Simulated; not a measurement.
# Se8La4Pd4, a composed functional: a self-consistent calculation at fixed positions

Program: an electronic-structure code (development build), plane waves with its own PAW datasets. The cell is a known structure type with other elements put in, then strained and with its atoms displaced. It was generated, and needn't be a real material.

## Input

Lengths are in Å, energies in eV and positions fractional. Keys for the starting density, mixing and convergence are left out.

```yaml
crystal:
  lattice:
    - [6.977498, 0.008184, 0.019549]
    - [0.009106, 7.773487, -0.014796]
    - [-0.951836, -0.015079, 7.352719]
  atoms:
    - { symbol: Se, position: [0.568601, 0.281098, 0.009892] }
    - { symbol: Se, position: [0.418219, 0.769741, 0.514944] }
    - { symbol: Se, position: [0.414823, 0.735171, 0.00599] }
    - { symbol: Se, position: [0.601948, 0.231208, 0.506248] }
    - { symbol: La, position: [0.298995, 0.065149, 0.185944] }
    - { symbol: La, position: [0.678085, 0.552516, 0.30401] }
    - { symbol: La, position: [0.702161, 0.950771, 0.801534] }
    - { symbol: La, position: [0.28684, 0.460415, 0.70611] }
    - { symbol: Se, position: [0.098566, 0.39053, 0.279568] }
    - { symbol: Se, position: [0.912453, 0.909931, 0.2011] }
    - { symbol: Se, position: [0.898538, 0.608639, 0.724076] }
    - { symbol: Se, position: [0.093793, 0.106199, 0.785957] }
    - { symbol: Pd, position: [0.056956, 0.663026, 0.044681] }
    - { symbol: Pd, position: [0.943756, 0.165513, 0.464607] }
    - { symbol: Pd, position: [0.909457, 0.351012, 0.934656] }
    - { symbol: Pd, position: [0.068223, 0.827902, 0.549967] }
kpoints:
  mp_grid: { grid: [3, 3, 3], shift: [0.0, 0.0, 0.0] }
magnetization:
  spin_polarized: false
scf:
  occupations: { method: methfessel_paxton, width: 0.1319 }
  lower_state_search: "off"
hamiltonian:
  pseudopotentials: { kind: paw }
  xc: { exchange: { rpw86: 0.34, rpbe: 0.66 }, correlation: pbe }
basis:
  ecutwfc: 420
```

## Result

- Free energy: -96971.3927 eV per cell, -6060.7120 eV per atom (its zero depends on the PAW datasets)
- Energy extrapolated to zero smearing: -96971.3936 eV per cell
- Valence electrons: 244
- k-points at the start of the run: 14
- Spin: not polarised

Electrons near each atom are the smooth valence density's integral over a sphere (radii in Å: Se 1.40, La 1.40, Pd 1.40). The spheres may overlap, only waves up to 11 Å⁻¹ are summed, and the values aren't ionic charges.

| Atom | Electrons |
|---|---|
| Se 1 | 15.14 |
| Se 2 | 15.14 |
| Se 3 | 15.12 |
| Se 4 | 15.11 |
| La 5 | 8.17 |
| La 6 | 8.14 |
| La 7 | 8.17 |
| La 8 | 8.16 |
| Se 9 | 15.04 |
| Se 10 | 15.06 |
| Se 11 | 15.18 |
| Se 12 | 15.10 |
| Pd 13 | 17.29 |
| Pd 14 | 17.28 |
| Pd 15 | 17.26 |
| Pd 16 | 17.23 |

Long-wave Fourier components of the smooth valence density, as its integral over the cell times exp(-iG·r), in electrons:

| h k l | d, Å | Re | Im |
|---|---|---|---|
| 0 1 0 | 7.773 | -2.15 | -0.07 |
| 0 0 1 | 7.355 | 2.85 | 4.78 |
| 1 0 0 | 6.922 | 46.4 | 1.25 |
| 1 0 -1 | 5.390 | 2.08 | -2.95 |
| 0 1 -1 | 5.353 | -16.7 | 2.35 |
| 0 1 1 | 5.333 | -21.4 | 0.38 |
| 1 1 0 | 5.174 | 23.3 | -1.93 |
| 1 -1 0 | 5.165 | -19.8 | -1.88 |
| 1 0 1 | 4.752 | -3.55 | 3.49 |
| 1 1 -1 | 4.438 | -23.5 | 3.38 |
| 1 -1 -1 | 4.421 | -16.5 | -1.67 |
| 1 -1 1 | 4.056 | -6.94 | -10.8 |
| 1 1 1 | 4.052 | -9.61 | 2.01 |
| 0 2 0 | 3.887 | -42.0 | 0.52 |

This state isn't known to be the ground state.
